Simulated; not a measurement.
# Al3Tm2Si2, PBE: a self-consistent calculation at fixed positions

Program: an electronic-structure code (development build), plane waves with its own PAW datasets. The cell is strained, with displaced atoms. It was generated, and needn't be a real material.

## Input

Lengths are in Å, energies in eV and positions fractional. Keys for the starting density, mixing and convergence are left out.

```yaml
crystal:
  lattice:
    - [0.023069, 3.969789, 0.031453]
    - [5.056643, -1.955982, -0.0669]
    - [1.265632, -0.043721, -6.402066]
  atoms:
    - { symbol: Al, position: [0.959246, 0.963211, 0.994692] }
    - { symbol: Tm, position: [0.624898, 0.239473, 0.64506] }
    - { symbol: Tm, position: [0.375401, 0.752001, 0.29924] }
    - { symbol: Al, position: [0.324284, 0.611377, 0.847048] }
    - { symbol: Al, position: [0.766501, 0.398148, 0.125671] }
    - { symbol: Si, position: [0.07389, 0.200148, 0.342717] }
    - { symbol: Si, position: [0.935043, 0.842217, 0.59792] }
kpoints:
  mp_grid: { grid: [5, 4, 3], shift: [0.5, 0.5, 0.0] }
magnetization:
  spin_polarized: false
scf:
  occupations: { method: fermi_dirac }
  lower_state_search: "off"
hamiltonian:
  pseudopotentials: { kind: paw }
  xc: pbe
basis:
  ecutwfc: 420
```

## Result

- Free energy: -28709.1914 eV per cell, -4101.3131 eV per atom (its zero depends on the PAW datasets)
- Energy extrapolated to zero smearing: -28708.8387 eV per cell
- Valence electrons: 63
- k-points at the start of the run: 30
- Spin: not polarised

Electrons near each atom are the smooth valence density's integral over a sphere (radii in Å: Al 1.40, Tm 1.40, Si 1.40). The spheres may overlap, only waves up to 11 Å⁻¹ are summed, and the values aren't ionic charges.

| Atom | Electrons |
|---|---|
| Al 1 | 2.07 |
| Tm 2 | 21.01 |
| Tm 3 | 21.09 |
| Al 4 | 2.10 |
| Al 5 | 2.30 |
| Si 6 | 3.79 |
| Si 7 | 3.60 |

Long-wave Fourier components of the smooth valence density, as its integral over the cell times exp(-iG·r), in electrons:

| h k l | d, Å | Re | Im |
|---|---|---|---|
| 0 0 1 | 6.388 | -18.4 | -3.89 |
| 0 1 0 | 4.962 | 2.73 | 0.22 |
| 0 1 1 | 4.375 | 26.2 | 6.56 |
| 1 0 0 | 3.704 | -21.0 | 0.30 |
| 1 -1 0 | 3.667 | -22.9 | 1.31 |
| 0 1 -1 | 3.581 | -29.0 | 4.43 |
| 1 -1 -1 | 3.312 | -10.1 | 1.75 |
| 1 0 1 | 3.293 | -10.6 | -2.14 |
| 0 0 2 | 3.194 | -17.0 | -6.39 |
| 1 0 -1 | 3.122 | 29.1 | -4.65 |
| 1 -1 1 | 3.063 | 29.0 | 4.61 |
| 0 1 2 | 2.976 | -22.7 | -9.21 |
| 1 1 0 | 2.559 | 19.6 | 0.48 |
| 1 -1 -2 | 2.524 | 26.6 | -10.5 |

This state isn't known to be the ground state.
